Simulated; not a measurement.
# Si2S2Hf2, PBE: a self-consistent calculation at fixed positions

Program: an electronic-structure code (development build), plane waves with its own PAW datasets. The cell is a slab in vacuum. It was generated, and needn't be a real material.

## Input

Lengths are in Å, energies in eV and positions fractional. Keys for the starting density, mixing and convergence are left out.

```yaml
crystal:
  lattice:
    - [3.596734, 0.0, 0.0]
    - [0.010199, -3.644585, 0.0]
    - [0.0, 0.0, 23.06005266]
  atoms:
    - { symbol: Si, position: [0.985101, 0.003121, 0.3686028] }
    - { symbol: Si, position: [0.507879, 0.512857, 0.36964114] }
    - { symbol: S, position: [0.470423, 0.085445, 0.58542569] }
    - { symbol: S, position: [0.003941, 0.563012, 0.50608582] }
    - { symbol: Hf, position: [0.475695, 0.037973, 0.46403254] }
    - { symbol: Hf, position: [0.982469, 0.603836, 0.6313972] }
kpoints:
  mp_grid: { grid: [5, 5, 1], shift: [0.0, 0.0, 0.0] }
magnetization:
  spin_polarized: false
scf:
  occupations: { method: fermi_dirac }
  lower_state_search: "off"
hamiltonian:
  pseudopotentials: { kind: paw }
  xc: pbe
efield:
  axis: 3
  dipole_correction: true
  amplitude: -0.096
basis:
  ecutwfc: 420
```

## Result

- Free energy: -34520.4069 eV per cell, -5753.4012 eV per atom (its zero depends on the PAW datasets)
- Energy extrapolated to zero smearing: -34520.2930 eV per cell
- Valence electrons: 72
- k-points at the start of the run: 13
- Spin: not polarised

Electrons near each atom are the smooth valence density's integral over a sphere (radii in Å: Si 1.40, S 1.32, Hf 1.40). The spheres may overlap, only waves up to 11 Å⁻¹ are summed, and the values aren't ionic charges.

| Atom | Electrons |
|---|---|
| Si 1 | 3.30 |
| Si 2 | 3.30 |
| S 3 | 5.36 |
| S 4 | 5.39 |
| Hf 5 | 23.91 |
| Hf 6 | 23.67 |

Long-wave Fourier components of the smooth valence density, as the integral over the cell of the density times exp(-iG·r), in electrons:

| h k l | d, Å | Re | Im |
|---|---|---|---|
| 0 0 1 | 23.060 | -58.9 | 10.7 |
| 0 0 2 | 11.530 | 28.4 | -12.1 |
| 0 0 3 | 7.687 | 0.22 | 1.49 |
| 0 0 4 | 5.765 | -11.8 | 16.0 |
| 0 0 5 | 4.612 | 5.12 | -30.7 |
| 0 0 6 | 3.843 | 9.37 | 34.7 |
| 0 1 0 | 3.645 | 3.35 | 6.79 |
| 0 1 1 | 3.600 | -15.9 | -17.3 |
| 0 1 -1 | 3.600 | 1.34 | 10.6 |
| 1 0 0 | 3.597 | 0.00 | -1.32 |
| 1 0 1 | 3.554 | 3.42 | 18.4 |
| 1 0 -1 | 3.554 | 6.77 | -14.6 |
| 0 1 2 | 3.475 | 27.9 | 16.3 |
| 0 1 -2 | 3.475 | 4.10 | -25.1 |

This state isn't known to be the ground state.
